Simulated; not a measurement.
# Br2Pt4, PBE: a self-consistent calculation at fixed positions

Program: an electronic-structure code (development build), plane waves with its own PAW datasets. The cell is a known structure type with other elements put in, at an estimated volume, with no exact symmetry. It was generated, and needn't be a real material.

## Input

Lengths are in Å, energies in eV and positions fractional. Keys for the starting density, mixing and convergence are left out.

```yaml
crystal:
  lattice:
    - [-0.05004603, 3.88353841, 3.86882307]
    - [3.75472739, 0.17166245, 3.6471156]
    - [3.89108834, 3.79819189, 0.0353015]
  atoms:
    - { symbol: Br, position: [0.980452, 0.005681, 0.969639] }
    - { symbol: Br, position: [0.282458, 0.252049, 0.228467] }
    - { symbol: Pt, position: [0.632872, 0.62904, 0.635549] }
    - { symbol: Pt, position: [0.172876, 0.639994, 0.598489] }
    - { symbol: Pt, position: [0.608866, 0.608742, 0.11069] }
    - { symbol: Pt, position: [0.631635, 0.122226, 0.632332] }
kpoints:
  mp_grid: { grid: [4, 4, 4], shift: [0.5, 0.0, 0.5] }
magnetization:
  spin_polarized: false
scf:
  occupations: { method: fermi_dirac, width: 0.0189 }
  lower_state_search: "off"
hamiltonian:
  pseudopotentials: { kind: paw }
  xc: pbe
basis:
  ecutwfc: 420
```

## Result

- Free energy: -55653.3445 eV per cell, -9275.5574 eV per atom (its zero depends on the PAW datasets)
- Energy extrapolated to zero smearing: -55653.3409 eV per cell
- Valence electrons: 86
- k-points at the start of the run: 32
- Spin: not polarised

Electrons near each atom are the smooth valence density's integral over a sphere (radii in Å: Br 1.40, Pt 1.40). The spheres may overlap, only waves up to 11 Å⁻¹ are summed, and the values aren't ionic charges.

| Atom | Electrons |
|---|---|
| Br 1 | 5.96 |
| Br 2 | 5.97 |
| Pt 3 | 17.05 |
| Pt 4 | 16.96 |
| Pt 5 | 17.09 |
| Pt 6 | 17.13 |

Long-wave Fourier components of the smooth valence density, as its integral over the cell times exp(-iG·r), in electrons:

| h k l | d, Å | Re | Im |
|---|---|---|---|
| 1 0 0 | 4.502 | -19.8 | 13.3 |
| 1 1 1 | 4.424 | -13.1 | -14.8 |
| 0 0 1 | 4.363 | -14.2 | 16.3 |
| 0 1 0 | 4.159 | -14.5 | 15.0 |
| 0 1 1 | 3.844 | -2.38 | 0.00 |
| 1 0 1 | 3.748 | -3.50 | 1.19 |
| 1 1 0 | 3.730 | 6.93 | 0.47 |
| 1 0 -1 | 2.747 | 5.42 | 3.72 |
| 2 1 1 | 2.740 | 5.05 | 9.89 |
| 1 1 2 | 2.718 | 5.07 | -2.20 |
| 1 -1 0 | 2.650 | 4.34 | 2.29 |
| 1 2 1 | 2.612 | 3.00 | 3.01 |
| 0 1 -1 | 2.557 | 3.58 | -3.38 |
| 0 1 2 | 2.340 | 9.62 | 15.5 |

This state isn't known to be the ground state.
